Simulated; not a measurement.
# B6Bi2O12, PBE: a self-consistent calculation at fixed positions

Program: an electronic-structure code (development build), plane waves with its own PAW datasets. The cell is a slab in vacuum. It was generated, and needn't be a real material.

## Input

Lengths are in Å, energies in eV and positions fractional. Keys for the starting density, mixing and convergence are left out.

```yaml
crystal:
  lattice:
    - [4.355407, 0.0, 0.0]
    - [1.508222, -4.112659, 0.0]
    - [0.0, 0.0, 27.79814533]
  atoms:
    - { symbol: B, position: [0.315527, 0.73372, 0.29951932] }
    - { symbol: B, position: [0.543345, 0.973593, 0.52708835] }
    - { symbol: B, position: [0.408652, 0.532414, 0.48183158] }
    - { symbol: B, position: [0.633291, 0.780509, 0.70992667] }
    - { symbol: B, position: [0.764579, 0.882199, 0.34299828] }
    - { symbol: B, position: [0.991603, 0.120298, 0.57075066] }
    - { symbol: Bi, position: [0.142703, 0.146883, 0.4128129] }
    - { symbol: Bi, position: [0.365266, 0.386546, 0.64065353] }
    - { symbol: O, position: [0.331951, 0.41387, 0.28866136] }
    - { symbol: O, position: [0.554856, 0.658488, 0.51519369] }
    - { symbol: O, position: [0.647309, 0.727468, 0.31137628] }
    - { symbol: O, position: [0.872552, 0.974031, 0.53767042] }
    - { symbol: O, position: [0.250007, 0.677289, 0.44020412] }
    - { symbol: O, position: [0.488243, 0.917921, 0.66720425] }
    - { symbol: O, position: [0.606925, 0.032448, 0.38513123] }
    - { symbol: O, position: [0.835317, 0.277711, 0.6101642] }
    - { symbol: O, position: [0.092897, 0.866245, 0.34114164] }
    - { symbol: O, position: [0.314416, 0.111701, 0.56820088] }
    - { symbol: O, position: [0.420602, 0.205979, 0.48566909] }
    - { symbol: O, position: [0.647963, 0.444172, 0.71133864] }
kpoints:
  mp_grid: { grid: [5, 5, 1], shift: [0.5, 0.0, 0.0] }
magnetization:
  spin_polarized: false
scf:
  occupations: { method: fermi_dirac }
hamiltonian:
  pseudopotentials: { kind: paw }
  xc: pbe
basis:
  ecutwfc: 420
efield:
  axis: 3
  dipole_correction: true
```

## Result

- Free energy: -32542.7995 eV per cell, -1627.1400 eV per atom (its zero depends on the PAW datasets)
- Energy extrapolated to zero smearing: -32542.6993 eV per cell
- Valence electrons: 120
- k-points at the start of the run: 13
- Spin: not polarised

Electrons near each atom are the smooth valence density's integral over a sphere (radii in Å: B 1.15, Bi 1.40, O 0.95). The spheres may overlap, only waves up to 11 Å⁻¹ are summed, and the values aren't ionic charges.

| Atom | Electrons |
|---|---|
| B 1 | 4.30 |
| B 2 | 5.06 |
| B 3 | 5.23 |
| B 4 | 3.81 |
| B 5 | 5.33 |
| B 6 | 5.60 |
| Bi 7 | 12.77 |
| Bi 8 | 12.75 |
| O 9 | 5.61 |
| O 10 | 6.06 |
| O 11 | 5.99 |
| O 12 | 6.04 |
| O 13 | 5.88 |
| O 14 | 5.85 |
| O 15 | 5.88 |
| O 16 | 5.91 |
| O 17 | 5.94 |
| O 18 | 5.98 |
| O 19 | 5.96 |
| O 20 | 5.66 |

Long-wave Fourier components of the smooth valence density, as the integral over the cell of the density times exp(-iG·r), in electrons:

| h k l | d, Å | Re | Im |
|---|---|---|---|
| 0 0 1 | 27.798 | -83.0 | -1.05 |
| 0 0 2 | 13.899 | 11.9 | 0.32 |
| 0 0 3 | 9.266 | 25.1 | 0.94 |
| 0 0 4 | 6.949 | -12.4 | 0.11 |
| 0 0 5 | 5.560 | -9.39 | -3.10 |
| 0 0 6 | 4.633 | 8.26 | 3.02 |
| 0 1 0 | 4.113 | 8.30 | -8.42 |
| 1 0 0 | 4.089 | -22.2 | -12.9 |
| 0 1 1 | 4.068 | -0.06 | 0.99 |
| 0 1 -1 | 4.068 | -23.6 | 16.8 |
| 1 0 1 | 4.046 | 3.91 | 1.94 |
| 1 0 -1 | 4.046 | 20.4 | 21.3 |
| 0 0 7 | 3.971 | 4.67 | 3.99 |
| 0 1 2 | 3.944 | 0.73 | 2.62 |

This state isn't known to be the ground state.
